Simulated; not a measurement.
# Cd4As3KLi5Pt5, PBE: a self-consistent calculation at fixed positions

Program: an electronic-structure code (development build), plane waves with its own PAW datasets. The cell is a stack of two films. It was generated, and needn't be a real material.

## Input

Lengths are in Å, energies in eV and positions fractional. Keys for the starting density, mixing and convergence are left out.

```yaml
crystal:
  lattice:
    - [3.906264, -0.014142, -0.013919]
    - [1.940882, 3.32324, -0.025774]
    - [-0.091873, -0.143399, 25.665734]
  atoms:
    - { symbol: Cd, position: [0.762599, 0.695312, 0.529738] }
    - { symbol: Cd, position: [0.788071, 0.695065, 0.200271] }
    - { symbol: Cd, position: [0.109646, 0.025522, 0.308739] }
    - { symbol: Cd, position: [0.419989, 0.377525, 0.427007] }
    - { symbol: As, position: [0.076234, 0.031745, 0.168907] }
    - { symbol: As, position: [0.455477, 0.365238, 0.563532] }
    - { symbol: As, position: [0.764558, 0.700749, 0.368407] }
    - { symbol: K, position: [0.461547, 0.331305, 0.05529] }
    - { symbol: Li, position: [0.884842, 0.505384, 0.678786] }
    - { symbol: Li, position: [0.196399, 0.859325, 0.754469] }
    - { symbol: Li, position: [0.537451, 0.181811, 0.828416] }
    - { symbol: Li, position: [0.881626, 0.511189, 0.906625] }
    - { symbol: Li, position: [0.218274, 0.837528, 0.978505] }
    - { symbol: Pt, position: [0.219514, 0.831119, 0.643034] }
    - { symbol: Pt, position: [0.554954, 0.185442, 0.71505] }
    - { symbol: Pt, position: [0.870612, 0.501441, 0.794771] }
    - { symbol: Pt, position: [0.233992, 0.846223, 0.866953] }
    - { symbol: Pt, position: [0.575771, 0.181462, 0.943375] }
kpoints:
  mp_grid: { grid: [5, 5, 1], shift: [0.5, 0.0, 0.5] }
magnetization:
  spin_polarized: false
scf:
  occupations: { method: fermi_dirac }
  lower_state_search: "off"
hamiltonian:
  pseudopotentials: { kind: paw }
  xc: pbe
basis:
  ecutwfc: 420
```

## Result

- Free energy: -112761.4418 eV per cell, -6264.5245 eV per atom (its zero depends on the PAW datasets)
- Energy extrapolated to zero smearing: -112761.3207 eV per cell
- Valence electrons: 239
- k-points at the start of the run: 13
- Spin: not polarised

Electrons near each atom are the smooth valence density's integral over a sphere (radii in Å: Cd 1.40, As 1.40, K 1.40, Li 1.40, Pt 1.40). The spheres may overlap, only waves up to 11 Å⁻¹ are summed, and the values aren't ionic charges.

| Atom | Electrons |
|---|---|
| Cd 1 | 19.08 |
| Cd 2 | 19.14 |
| Cd 3 | 18.69 |
| Cd 4 | 18.71 |
| As 5 | 14.40 |
| As 6 | 14.35 |
| As 7 | 14.11 |
| K 8 | 7.91 |
| Li 9 | 3.77 |
| Li 10 | 3.70 |
| Li 11 | 3.85 |
| Li 12 | 3.73 |
| Li 13 | 3.28 |
| Pt 14 | 16.88 |
| Pt 15 | 16.92 |
| Pt 16 | 16.95 |
| Pt 17 | 16.97 |
| Pt 18 | 17.01 |

Long-wave Fourier components of the smooth valence density, as its integral over the cell times exp(-iG·r), in electrons:

| h k l | d, Å | Re | Im |
|---|---|---|---|
| 0 0 1 | 25.664 | -22.3 | 14.7 |
| 0 0 2 | 12.832 | -17.8 | 13.7 |
| 0 0 3 | 8.555 | -12.8 | 16.9 |
| 0 0 4 | 6.416 | -11.8 | 14.0 |
| 0 0 5 | 5.133 | 13.7 | 29.4 |
| 0 0 6 | 4.277 | 15.0 | -27.1 |
| 0 0 7 | 3.666 | -2.34 | -1.50 |
| 1 0 0 | 3.380 | -10.3 | 7.63 |
| 1 1 0 | 3.359 | 3.17 | 7.48 |
| 1 0 -1 | 3.352 | 3.10 | 18.4 |
| 1 0 1 | 3.351 | 16.8 | -25.6 |
| 1 1 -1 | 3.335 | 23.4 | -16.0 |
| 0 1 0 | 3.330 | 1.09 | 10.0 |
| 1 1 1 | 3.325 | -3.97 | 3.19 |

This state isn't known to be the ground state.
